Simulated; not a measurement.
# HfF6Rb2, r2SCANh: a self-consistent calculation at fixed positions

Program: an electronic-structure code (development build), plane waves with its own PAW datasets. The cell is strained, with displaced atoms. It was generated, and needn't be a real material.

## Input

Lengths are in Å, energies in eV and positions fractional. Keys for the starting density, mixing and convergence are left out.

```yaml
crystal:
  lattice:
    - [6.053053, 0.000912, 0.002358]
    - [-3.025737, 5.239555, -0.001435]
    - [0.001851, -0.000232, 4.746693]
  atoms:
    - { symbol: Hf, position: [0.988856, 0.990015, 0.98528] }
    - { symbol: F, position: [0.198706, 0.839328, 0.205639] }
    - { symbol: F, position: [0.163084, 0.331188, 0.182771] }
    - { symbol: F, position: [0.691517, 0.847412, 0.216902] }
    - { symbol: F, position: [0.818367, 0.190224, 0.775608] }
    - { symbol: F, position: [0.338662, 0.189844, 0.835951] }
    - { symbol: F, position: [0.815177, 0.640151, 0.813681] }
    - { symbol: Rb, position: [0.313571, 0.655212, 0.704619] }
    - { symbol: Rb, position: [0.660341, 0.33873, 0.288222] }
kpoints:
  mp_grid: { grid: [2, 2, 3], shift: [0, 0, 0] }
magnetization:
  spin_polarized: false
scf:
  occupations: { method: gaussian, width: 0.0996 }
hamiltonian:
  pseudopotentials: { kind: paw }
  xc: r2scanh
basis:
  ecutwfc: 500
```

## Result

The hybrid ran on the mesh above. Its free energy and density were then corrected to a 4×4×4 mesh, by adding the change that an r2SCAN run showed between the two meshes.

- Free energy: -27159.1886 eV per cell, -3017.6876 eV per atom (its zero depends on the PAW datasets)
- Valence electrons: 86
- k-points at the start of the run: 8
- Spin: not polarised

Electrons near each atom are the smooth valence density's integral over a sphere (radii in Å: Hf 1.40, F 0.96, Rb 1.40). The spheres may overlap, only waves up to 11 Å⁻¹ are summed, and the values aren't ionic charges.

| Atom | Electrons |
|---|---|
| Hf 1 | 24.37 |
| F 2 | 6.74 |
| F 3 | 6.78 |
| F 4 | 6.81 |
| F 5 | 6.73 |
| F 6 | 6.80 |
| F 7 | 6.78 |
| Rb 8 | 7.46 |
| Rb 9 | 7.48 |

Long-wave Fourier components of the smooth valence density, as its integral over the cell times exp(-iG·r), in electrons:

| h k l | d, Å | Re | Im |
|---|---|---|---|
| 1 0 0 | 5.242 | 20.7 | 1.70 |
| 1 -1 0 | 5.241 | 20.3 | -0.57 |
| 0 1 0 | 5.240 | 19.3 | -0.81 |
| 0 0 1 | 4.747 | 30.6 | 1.29 |
| 1 0 1 | 3.520 | 18.7 | 1.30 |
| 1 -1 1 | 3.519 | 24.6 | -1.55 |
| 0 1 -1 | 3.518 | 17.9 | 0.92 |
| 0 1 1 | 3.518 | 23.3 | -2.23 |
| 1 0 -1 | 3.518 | 23.3 | -2.33 |
| 1 -1 -1 | 3.517 | 21.7 | -2.33 |
| 2 -1 0 | 3.026 | 15.3 | 4.05 |
| 1 1 0 | 3.026 | 14.7 | 2.11 |
| 1 -2 0 | 3.025 | 14.9 | 0.77 |
| 2 0 0 | 2.621 | -7.65 | 2.76 |

This state isn't known to be the ground state.
